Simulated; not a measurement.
# Nd2CuPb4, a composed functional: a self-consistent calculation at fixed positions

Program: an electronic-structure code (development build), plane waves with its own PAW datasets. The cell is a known structure type with other elements put in, at an estimated volume. It was generated, and needn't be a real material.

## Input

Lengths are in Å, energies in eV and positions fractional. Keys for the starting density, mixing and convergence are left out.

```yaml
crystal:
  lattice:
    - [0.0, 4.96716, 0.0]
    - [4.96716, 0.0, 0.0]
    - [2.48358, 2.48358, -7.664896]
  atoms:
    - { symbol: Nd, position: [0.35106, 0.35106, 0.29788] }
    - { symbol: Nd, position: [0.64894, 0.64894, 0.70212] }
    - { symbol: Cu, position: [0.0, 0.0, 0.0] }
    - { symbol: Pb, position: [0.5, 0.0, 0.0] }
    - { symbol: Pb, position: [0.0, 0.5, 0.0] }
    - { symbol: Pb, position: [0.75, 0.25, 0.5] }
    - { symbol: Pb, position: [0.25, 0.75, 0.5] }
kpoints:
  mp_grid: { grid: [4, 4, 3], shift: [0.5, 0.5, 0.5] }
magnetization:
  spin_polarized: false
scf:
  occupations: { method: fermi_dirac }
  lower_state_search: standard
hamiltonian:
  pseudopotentials: { kind: paw }
  xc: { exchange: r2scan, correlation: pbe }
basis:
  ecutwfc: 500
```

## Result

- Free energy: -68989.1491 eV per cell, -9855.5927 eV per atom (its zero depends on the PAW datasets)
- Energy extrapolated to zero smearing: -68988.8487 eV per cell
- Valence electrons: 103
- k-points at the start of the run: 24 (the crystal's symmetry wasn't imposed)
- Spin: not polarised

Electrons near each atom are the smooth valence density's integral over a sphere (radii in Å: Nd 1.40, Cu 1.40, Pb 1.40). The spheres may overlap, only waves up to 11 Å⁻¹ are summed, and the values aren't ionic charges.

| Atom | Electrons |
|---|---|
| Nd 1 | 11.71 |
| Nd 2 | 11.71 |
| Cu 3 | 18.75 |
| Pb 4 | 12.23 |
| Pb 5 | 12.23 |
| Pb 6 | 12.27 |
| Pb 7 | 12.28 |

Long-wave Fourier components of the smooth valence density, as its integral over the cell times exp(-iG·r), in electrons:

| h k l | d, Å | Re | Im |
|---|---|---|---|
| 0 0 1 | 7.665 | 10.8 | 0.00 |
| 0 1 0 | 4.725 | 5.22 | 0.01 |
| 0 1 1 | 4.725 | 5.22 | -0.01 |
| 1 0 0 | 4.725 | 5.22 | -0.01 |
| 1 0 1 | 4.725 | 5.22 | 0.01 |
| 0 0 2 | 3.832 | 39.3 | 0.00 |
| 0 1 2 | 3.562 | 30.5 | 0.01 |
| 0 1 -1 | 3.562 | 30.5 | -0.01 |
| 1 0 2 | 3.562 | 30.5 | -0.01 |
| 1 0 -1 | 3.562 | 30.5 | 0.01 |
| 1 1 1 | 3.512 | -3.71 | 0.00 |
| 1 -1 0 | 3.512 | -3.71 | 0.00 |
| 1 1 0 | 3.193 | 10.8 | 0.00 |
| 1 1 2 | 3.193 | 10.8 | 0.00 |

This state isn't known to be the ground state.
